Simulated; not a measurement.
# Pt2Si2Nd, PBE: a self-consistent calculation at fixed positions

Program: an electronic-structure code (development build), plane waves with its own PAW datasets. The cell is disordered. It was generated, and needn't be a real material.

## Input

Lengths are in Å, energies in eV and positions fractional. Keys for the starting density, mixing and convergence are left out.

```yaml
crystal:
  lattice:
    - [4.88894, -1.063393, -0.689214]
    - [-0.210203, 4.136375, 0.326741]
    - [-0.265009, -0.047441, 4.669813]
  atoms:
    - { symbol: Pt, position: [0.349244, 0.589855, 0.226071] }
    - { symbol: Pt, position: [0.27816, 0.042286, 0.520299] }
    - { symbol: Si, position: [0.812955, 0.931644, 0.208806] }
    - { symbol: Si, position: [0.193739, 0.058998, 0.996534] }
    - { symbol: Nd, position: [0.852239, 0.466889, 0.71536] }
kpoints:
  mp_grid: { grid: [4, 5, 4], shift: [0.5, 0.5, 0.5] }
magnetization:
  spin_polarized: false
scf:
  occupations: { method: fermi_dirac }
  lower_state_search: "off"
hamiltonian:
  pseudopotentials: { kind: paw }
  xc: pbe
basis:
  ecutwfc: 420
```

## Result

- Free energy: -33649.4099 eV per cell, -6729.8820 eV per atom (its zero depends on the PAW datasets)
- Energy extrapolated to zero smearing: -33649.1197 eV per cell
- Valence electrons: 58
- k-points at the start of the run: 40
- Spin: not polarised

Electrons near each atom are the smooth valence density's integral over a sphere (radii in Å: Pt 1.40, Si 1.40, Nd 1.40). The spheres may overlap, only waves up to 11 Å⁻¹ are summed, and the values aren't ionic charges.

| Atom | Electrons |
|---|---|
| Pt 1 | 17.32 |
| Pt 2 | 17.38 |
| Si 3 | 3.60 |
| Si 4 | 4.18 |
| Nd 5 | 11.63 |

Long-wave Fourier components of the smooth valence density, as its integral over the cell times exp(-iG·r), in electrons:

| h k l | d, Å | Re | Im |
|---|---|---|---|
| 1 0 0 | 4.787 | -3.27 | -18.3 |
| 0 0 1 | 4.592 | -11.2 | -5.01 |
| 0 1 0 | 4.000 | -3.41 | 1.96 |
| 1 0 -1 | 3.652 | 14.1 | -2.94 |
| 1 -1 0 | 3.561 | -1.83 | -5.26 |
| 1 0 1 | 3.055 | -10.9 | 17.1 |
| 0 1 1 | 3.049 | -1.25 | 7.03 |
| 1 -1 -1 | 3.045 | -16.1 | 19.1 |
| 0 1 -1 | 2.985 | -16.9 | 0.39 |
| 1 1 0 | 2.738 | 2.61 | -10.5 |
| 1 -1 1 | 2.629 | 15.1 | 6.33 |
| 1 1 -1 | 2.446 | -3.47 | 19.1 |
| 2 0 0 | 2.394 | -12.3 | 15.3 |
| 2 -1 0 | 2.341 | -1.66 | -8.92 |

This state isn't known to be the ground state.
